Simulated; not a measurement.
# Sc12Cu12, PBE: a self-consistent calculation at fixed positions

Program: an electronic-structure code (development build), plane waves with its own PAW datasets. The cell is a slab in vacuum. It was generated, and needn't be a real material.

## Input

Lengths are in Å, energies in eV and positions fractional. Keys for the starting density, mixing and convergence are left out.

```yaml
crystal:
  lattice:
    - [3.217839, 0.0, 0.0]
    - [0.048939, 3.276431, 0.0]
    - [0.0, 0.0, 53.60358666]
  atoms:
    - { symbol: Sc, position: [0.441412, 0.498162, 0.19043678] }
    - { symbol: Sc, position: [0.632766, 0.410712, 0.25144079] }
    - { symbol: Sc, position: [0.652422, 0.413527, 0.30816141] }
    - { symbol: Sc, position: [0.71606, 0.39248, 0.36674102] }
    - { symbol: Sc, position: [0.739563, 0.40199, 0.42910789] }
    - { symbol: Sc, position: [0.833066, 0.36699, 0.48360931] }
    - { symbol: Sc, position: [0.92074, 0.282503, 0.54651821] }
    - { symbol: Sc, position: [0.995835, 0.286553, 0.60584506] }
    - { symbol: Sc, position: [0.99525, 0.250453, 0.66362462] }
    - { symbol: Sc, position: [0.142591, 0.252805, 0.7252711] }
    - { symbol: Sc, position: [0.152003, 0.241572, 0.77977165] }
    - { symbol: Sc, position: [0.223129, 0.202725, 0.84142852] }
    - { symbol: Cu, position: [0.03684, 0.9803, 0.15857148] }
    - { symbol: Cu, position: [0.061469, 0.958158, 0.22057902] }
    - { symbol: Cu, position: [0.13643, 0.949307, 0.27836204] }
    - { symbol: Cu, position: [0.199211, 0.947703, 0.34169954] }
    - { symbol: Cu, position: [0.275717, 0.904584, 0.39660013] }
    - { symbol: Cu, position: [0.296171, 0.840648, 0.45760933] }
    - { symbol: Cu, position: [0.376656, 0.830608, 0.51341993] }
    - { symbol: Cu, position: [0.442832, 0.784985, 0.57429493] }
    - { symbol: Cu, position: [0.471847, 0.747445, 0.63297931] }
    - { symbol: Cu, position: [0.530958, 0.773918, 0.69202216] }
    - { symbol: Cu, position: [0.600521, 0.685125, 0.75242613] }
    - { symbol: Cu, position: [0.7087, 0.742194, 0.81308207] }
kpoints:
  mp_grid: { grid: [6, 6, 1], shift: [0.5, 0.5, 0.0] }
magnetization:
  spin_polarized: false
scf:
  occupations: { method: methfessel_paxton, width: 0.1656 }
  lower_state_search: "off"
hamiltonian:
  pseudopotentials: { kind: paw }
  xc: pbe
efield:
  axis: 3
  dipole_correction: true
basis:
  ecutwfc: 420
```

## Result

- Free energy: -105134.7226 eV per cell, -4380.6134 eV per atom (its zero depends on the PAW datasets)
- Energy extrapolated to zero smearing: -105134.7209 eV per cell
- Valence electrons: 360
- k-points at the start of the run: 18
- Spin: not polarised

Electrons near each atom are the smooth valence density's integral over a sphere (radii in Å: Sc 1.40, Cu 1.40). The spheres may overlap, only waves up to 11 Å⁻¹ are summed, and the values aren't ionic charges.

| Atom | Electrons |
|---|---|
| Sc 1 | 9.57 |
| Sc 2 | 9.66 |
| Sc 3 | 9.53 |
| Sc 4 | 9.69 |
| Sc 5 | 9.60 |
| Sc 6 | 9.70 |
| Sc 7 | 9.56 |
| Sc 8 | 9.61 |
| Sc 9 | 9.59 |
| Sc 10 | 9.64 |
| Sc 11 | 9.60 |
| Sc 12 | 9.44 |
| Cu 13 | 18.19 |
| Cu 14 | 18.58 |
| Cu 15 | 18.68 |
| Cu 16 | 18.64 |
| Cu 17 | 18.53 |
| Cu 18 | 18.74 |
| Cu 19 | 18.53 |
| Cu 20 | 18.60 |
| Cu 21 | 18.66 |
| Cu 22 | 18.58 |
| Cu 23 | 18.78 |
| Cu 24 | 18.58 |

Long-wave Fourier components of the smooth valence density, as its integral over the cell times exp(-iG·r), in electrons:

| h k l | d, Å | Re | Im |
|---|---|---|---|
| 0 0 1 | 53.604 | -128 | -2.50 |
| 0 0 2 | 26.802 | -76.7 | -2.17 |
| 0 0 3 | 17.868 | -21.5 | -2.80 |
| 0 0 4 | 13.401 | 18.2 | 2.06 |
| 0 0 5 | 10.721 | 31.0 | 1.94 |
| 0 0 6 | 8.934 | 19.1 | 5.57 |
| 0 0 7 | 7.658 | -3.67 | -1.28 |
| 0 0 8 | 6.700 | -7.56 | 0.40 |
| 0 0 9 | 5.956 | -19.5 | -13.0 |
| 0 0 10 | 5.360 | -14.9 | 4.45 |
| 0 0 11 | 4.873 | 12.8 | -2.24 |
| 0 0 12 | 4.467 | 15.3 | 7.00 |
| 0 0 13 | 4.123 | 9.91 | 15.7 |
| 0 0 14 | 3.829 | 0.15 | 3.52 |

This state isn't known to be the ground state.
